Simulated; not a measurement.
# PtBaO2, PBE: a self-consistent calculation at fixed positions

Program: an electronic-structure code (development build), plane waves with its own PAW datasets. The cell is a known structure type with other elements put in, at an estimated volume. It was generated, and needn't be a real material.

## Input

Lengths are in Å, energies in eV and positions fractional. Keys for the starting density, mixing and convergence are left out.

```yaml
crystal:
  lattice:
    - [1.689316, 2.925979, 0.0]
    - [-1.689316, 2.925979, 0.0]
    - [0.0, -1.950653, 5.621695]
  atoms:
    - { symbol: Pt, position: [0.0, 0.0, 0.0] }
    - { symbol: Ba, position: [0.5, 0.5, 0.5] }
    - { symbol: O, position: [0.2397, 0.2397, 0.7191] }
    - { symbol: O, position: [0.7603, 0.7603, 0.2809] }
kpoints:
  mp_grid: { grid: [6, 6, 3], shift: [0.0, 0.0, 0.5] }
magnetization:
  spin_polarized: false
scf:
  occupations: { method: fermi_dirac }
  lower_state_search: "off"
hamiltonian:
  pseudopotentials: { kind: paw }
  xc: pbe
basis:
  ecutwfc: 420
```

## Result

- Free energy: -19603.1456 eV per cell, -4900.7864 eV per atom (its zero depends on the PAW datasets)
- Energy extrapolated to zero smearing: -19603.0806 eV per cell
- Valence electrons: 40
- k-points at the start of the run: 34
- Spin: not polarised

Electrons near each atom are the smooth valence density's integral over a sphere (radii in Å: Pt 1.40, Ba 1.40, O 0.95). The spheres may overlap, only waves up to 11 Å⁻¹ are summed, and the values aren't ionic charges.

| Atom | Electrons |
|---|---|
| Pt 1 | 16.55 |
| Ba 2 | 7.91 |
| O 3 | 5.62 |
| O 4 | 5.62 |

Long-wave Fourier components of the smooth valence density, as its integral over the cell times exp(-iG·r), in electrons:

| h k l | d, Å | Re | Im |
|---|---|---|---|
| 0 0 1 | 5.622 | 6.06 | 0.00 |
| 0 1 0 | 2.883 | 7.73 | 0.00 |
| 1 1 -1 | 2.883 | 7.73 | 0.00 |
| 1 0 0 | 2.883 | 7.73 | 0.00 |
| 0 0 2 | 2.811 | 5.37 | 0.00 |
| 1 1 0 | 2.764 | 4.63 | 0.00 |
| 0 1 -1 | 2.764 | 4.63 | 0.00 |
| 1 0 -1 | 2.764 | 4.63 | 0.00 |
| 0 1 1 | 2.404 | 17.8 | 0.00 |
| 1 1 -2 | 2.404 | 17.8 | 0.00 |
| 1 0 1 | 2.404 | 17.8 | 0.00 |
| 0 1 -2 | 2.210 | 8.29 | 0.00 |
| 1 1 1 | 2.210 | 8.29 | 0.00 |
| 1 0 -2 | 2.210 | 8.29 | 0.00 |

This state isn't known to be the ground state.
